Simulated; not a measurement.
# KMgF3, r2SCAN: a self-consistent calculation at fixed positions

Program: an electronic-structure code (development build), plane waves with its own PAW datasets. The cell is a known structure type with other elements put in, at an estimated volume, with no exact symmetry. It was generated, and needn't be a real material.

## Input

Lengths are in Å, energies in eV and positions fractional. Keys for the starting density, mixing and convergence are left out.

```yaml
crystal:
  lattice:
    - [3.98791081, 0.0001413, -0.00382122]
    - [0.0001413, 3.98853215, -0.00051811]
    - [-0.00382122, -0.00051811, 3.98034053]
  atoms:
    - { symbol: K, position: [0.503632, 0.453132, 0.530447] }
    - { symbol: Mg, position: [0.99498, 0.94457, 0.967113] }
    - { symbol: F, position: [0.458793, 0.995879, 0.017265] }
    - { symbol: F, position: [0.97523, 0.461898, 0.990063] }
    - { symbol: F, position: [0.981873, 0.988234, 0.5096] }
kpoints:
  mp_grid: { grid: [5, 5, 5], shift: [0.0, 0.5, 0.0] }
magnetization:
  spin_polarized: false
scf:
  occupations: { method: fermi_dirac }
  lower_state_search: "off"
hamiltonian:
  pseudopotentials: { kind: paw }
  xc: r2scan
basis:
  ecutwfc: 500
```

## Result

- Free energy: -5906.9848 eV per cell, -1181.3970 eV per atom (its zero depends on the PAW datasets)
- Energy extrapolated to zero smearing: -5906.9848 eV per cell
- Valence electrons: 40
- k-points at the start of the run: 63
- Spin: not polarised

Electrons near each atom are the smooth valence density's integral over a sphere (radii in Å: K 1.40, Mg 1.40, F 0.96). The spheres may overlap, only waves up to 11 Å⁻¹ are summed, and the values aren't ionic charges.

| Atom | Electrons |
|---|---|
| K 1 | 7.87 |
| Mg 2 | 10.10 |
| F 3 | 6.79 |
| F 4 | 6.79 |
| F 5 | 6.80 |

Long-wave Fourier components of the smooth valence density, as its integral over the cell times exp(-iG·r), in electrons:

| h k l | d, Å | Re | Im |
|---|---|---|---|
| 0 1 0 | 3.989 | 7.79 | 0.00 |
| 1 0 0 | 3.988 | 7.92 | 0.45 |
| 0 0 1 | 3.980 | 7.74 | 2.90 |
| 1 1 0 | 2.820 | 6.15 | 1.25 |
| 1 -1 0 | 2.820 | 5.86 | -4.24 |
| 1 0 -1 | 2.820 | 6.52 | -2.81 |
| 0 1 -1 | 2.818 | 5.74 | 2.24 |
| 0 1 1 | 2.817 | 5.44 | 2.04 |
| 1 0 1 | 2.814 | 5.91 | 0.69 |
| 1 1 -1 | 2.303 | -10.3 | -5.04 |
| 1 -1 -1 | 2.302 | -11.8 | -4.06 |
| 1 -1 1 | 2.300 | -10.9 | 0.73 |
| 1 1 1 | 2.300 | -11.8 | -0.26 |
| 0 2 0 | 1.994 | 18.4 | 7.98 |

This state isn't known to be the ground state.
